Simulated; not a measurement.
# Rh3LiCa4N6, PBE: a self-consistent calculation at fixed positions

Program: an electronic-structure code (development build), plane waves with its own PAW datasets. The cell is disordered. It was generated, and needn't be a real material.

## Input

Lengths are in Å, energies in eV and positions fractional. Keys for the starting density, mixing and convergence are left out.

```yaml
crystal:
  lattice:
    - [6.372717, -0.737594, 0.125586]
    - [-0.107021, 5.776871, 0.199184]
    - [-0.609452, 0.071044, 5.456323]
  atoms:
    - { symbol: Rh, position: [0.048939, 0.277293, 0.619852] }
    - { symbol: Rh, position: [0.418724, 0.323692, 0.06413] }
    - { symbol: Rh, position: [0.067022, 0.741354, 0.5685] }
    - { symbol: Li, position: [0.217425, 0.646543, 0.179379] }
    - { symbol: Ca, position: [0.640813, 0.663936, 0.373533] }
    - { symbol: Ca, position: [0.022046, 0.057792, 0.110101] }
    - { symbol: Ca, position: [0.622164, 0.097442, 0.650357] }
    - { symbol: Ca, position: [0.833601, 0.508003, 0.938273] }
    - { symbol: "N", position: [0.393024, 0.959071, 0.970671] }
    - { symbol: "N", position: [0.595707, 0.788652, 0.953808] }
    - { symbol: "N", position: [0.323831, 0.237566, 0.430753] }
    - { symbol: "N", position: [0.46536, 0.444088, 0.689772] }
    - { symbol: "N", position: [0.326681, 0.938508, 0.387536] }
    - { symbol: "N", position: [0.333157, 0.689325, 0.833242] }
kpoints:
  mp_grid: { grid: [3, 3, 4], shift: [0.5, 0.5, 0.5] }
magnetization:
  spin_polarized: false
scf:
  occupations: { method: fermi_dirac }
  lower_state_search: "off"
hamiltonian:
  pseudopotentials: { kind: paw }
  xc: pbe
basis:
  ecutwfc: 420
```

## Result

- Free energy: -28974.8779 eV per cell, -2069.6341 eV per atom (its zero depends on the PAW datasets)
- Energy extrapolated to zero smearing: -28974.7632 eV per cell
- Valence electrons: 124
- k-points at the start of the run: 18
- Spin: not polarised

Electrons near each atom are the smooth valence density's integral over a sphere (radii in Å: Rh 1.40, Li 1.40, Ca 1.40, N 1.02). The spheres may overlap, only waves up to 11 Å⁻¹ are summed, and the values aren't ionic charges.

| Atom | Electrons |
|---|---|
| Rh 1 | 16.14 |
| Rh 2 | 16.30 |
| Rh 3 | 16.22 |
| Li 4 | 3.22 |
| Ca 5 | 8.69 |
| Ca 6 | 8.59 |
| Ca 7 | 8.80 |
| Ca 8 | 8.73 |
| N 9 | 4.64 |
| N 10 | 4.70 |
| N 11 | 4.64 |
| N 12 | 4.59 |
| N 13 | 4.63 |
| N 14 | 4.57 |

Long-wave Fourier components of the smooth valence density, as its integral over the cell times exp(-iG·r), in electrons:

| h k l | d, Å | Re | Im |
|---|---|---|---|
| 1 0 0 | 6.336 | -1.41 | -15.4 |
| 0 1 0 | 5.726 | -5.51 | -6.02 |
| 0 0 1 | 5.463 | -4.64 | 12.3 |
| 1 -1 0 | 4.550 | 8.33 | -8.04 |
| 1 0 -1 | 4.327 | -16.0 | -5.54 |
| 0 1 1 | 4.029 | -1.23 | -10.6 |
| 1 1 0 | 4.000 | -4.00 | -0.47 |
| 1 0 1 | 3.971 | -21.2 | 11.9 |
| 0 1 -1 | 3.881 | -5.89 | -2.08 |
| 1 -1 -1 | 3.666 | 16.7 | 13.6 |
| 1 -1 1 | 3.348 | 0.57 | -18.8 |
| 1 1 -1 | 3.272 | 4.85 | -1.23 |
| 1 1 1 | 3.184 | -0.04 | -2.78 |
| 2 0 0 | 3.168 | 22.0 | -4.12 |

This state isn't known to be the ground state.
